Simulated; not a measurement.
# LaGaS2Ru2, PBE with spin-orbit coupling: a self-consistent calculation at fixed positions

Program: an electronic-structure code (development build), plane waves with its own PAW datasets. The cell is a known structure type with other elements put in, at an estimated volume. It was generated, and needn't be a real material.

## Input

Lengths are in Å, energies in eV and positions fractional. Keys for the starting density, mixing and convergence are left out.

```yaml
crystal:
  lattice:
    - [4.52154385, 0.0, 0.0]
    - [0.0, 4.52154385, 0.0]
    - [0.0, 0.0, 6.07951986]
  atoms:
    - { symbol: La, position: [0.0, 0.0, 0.5] }
    - { symbol: Ga, position: [0.0, 0.0, 0.0] }
    - { symbol: S, position: [0.5, 0.5, 0.2537] }
    - { symbol: S, position: [0.5, 0.5, 0.7463] }
    - { symbol: Ru, position: [0.0, 0.5, 0.0], spin: 2, spin_axis: [0.0, 0.0, 1.0] }
    - { symbol: Ru, position: [0.5, 0.0, 0.0], spin: 2, spin_axis: [0.0, 0.0, 1.0] }
kpoints:
  mp_grid: { grid: [4, 4, 3], shift: [0.5, 0.5, 0.5] }
magnetization:
  noncollinear: true
  spin_orbit: true
scf:
  occupations: { method: fermi_dirac }
hamiltonian:
  pseudopotentials: { kind: paw_fr }
  xc: pbe
basis:
  ecutwfc: 420
```

## Result

- Free energy: -23602.9235 eV per cell, -3933.8206 eV per atom (its zero depends on the PAW datasets)
- Energy extrapolated to zero smearing: -23602.8063 eV per cell
- Valence electrons: 68
- k-points at the start of the run: 6
- Spin: spinor wavefunctions
- Total spin moment of the cell: about (0.0, 0.0, 0.1) μB

Electrons near each atom are the smooth valence density's integral over a sphere (radii in Å: La 1.40, Ga 1.40, S 1.32, Ru 1.40). The spheres may overlap, only waves up to 11 Å⁻¹ are summed, and the values aren't ionic charges. The spin moments are the program's own, under a smooth weight round each atom that overlaps its neighbours', so an atom can show some of a neighbour's spin and they needn't add up to the total.

| Atom | Electrons | Spin moment (x, y, z), μB |
|---|---|---|
| La 1 | 8.10 | 0.00, 0.00, 0.00 |
| Ga 2 | 13.14 | 0.00, 0.00, 0.00 |
| S 3 | 5.15 | 0.00, 0.00, 0.00 |
| S 4 | 5.15 | 0.00, 0.00, 0.00 |
| Ru 5 | 15.16 | 0.00, 0.00, 0.06 |
| Ru 6 | 15.16 | 0.00, 0.00, 0.06 |

Long-wave Fourier components of the smooth valence density, as its integral over the cell times exp(-iG·r), in electrons:

| h k l | d, Å | Re | Im |
|---|---|---|---|
| 0 0 1 | 6.080 | 31.4 | 0.00 |
| 0 1 0 | 4.521 | 9.16 | 0.00 |
| 1 0 0 | 4.521 | 9.16 | 0.00 |
| 0 1 1 | 3.628 | 5.07 | 0.00 |
| 0 1 -1 | 3.628 | 5.07 | 0.00 |
| 1 0 1 | 3.628 | 5.07 | 0.00 |
| 1 0 -1 | 3.628 | 5.07 | 0.00 |
| 1 1 0 | 3.197 | -0.91 | 0.00 |
| 1 -1 0 | 3.197 | -0.91 | 0.00 |
| 0 0 2 | 3.040 | 27.3 | 0.00 |
| 1 1 1 | 2.830 | -13.3 | 0.00 |
| 1 1 -1 | 2.830 | -13.3 | 0.00 |
| 1 -1 1 | 2.830 | -13.3 | 0.00 |
| 1 -1 -1 | 2.830 | -13.3 | 0.00 |

This state isn't known to be the ground state.
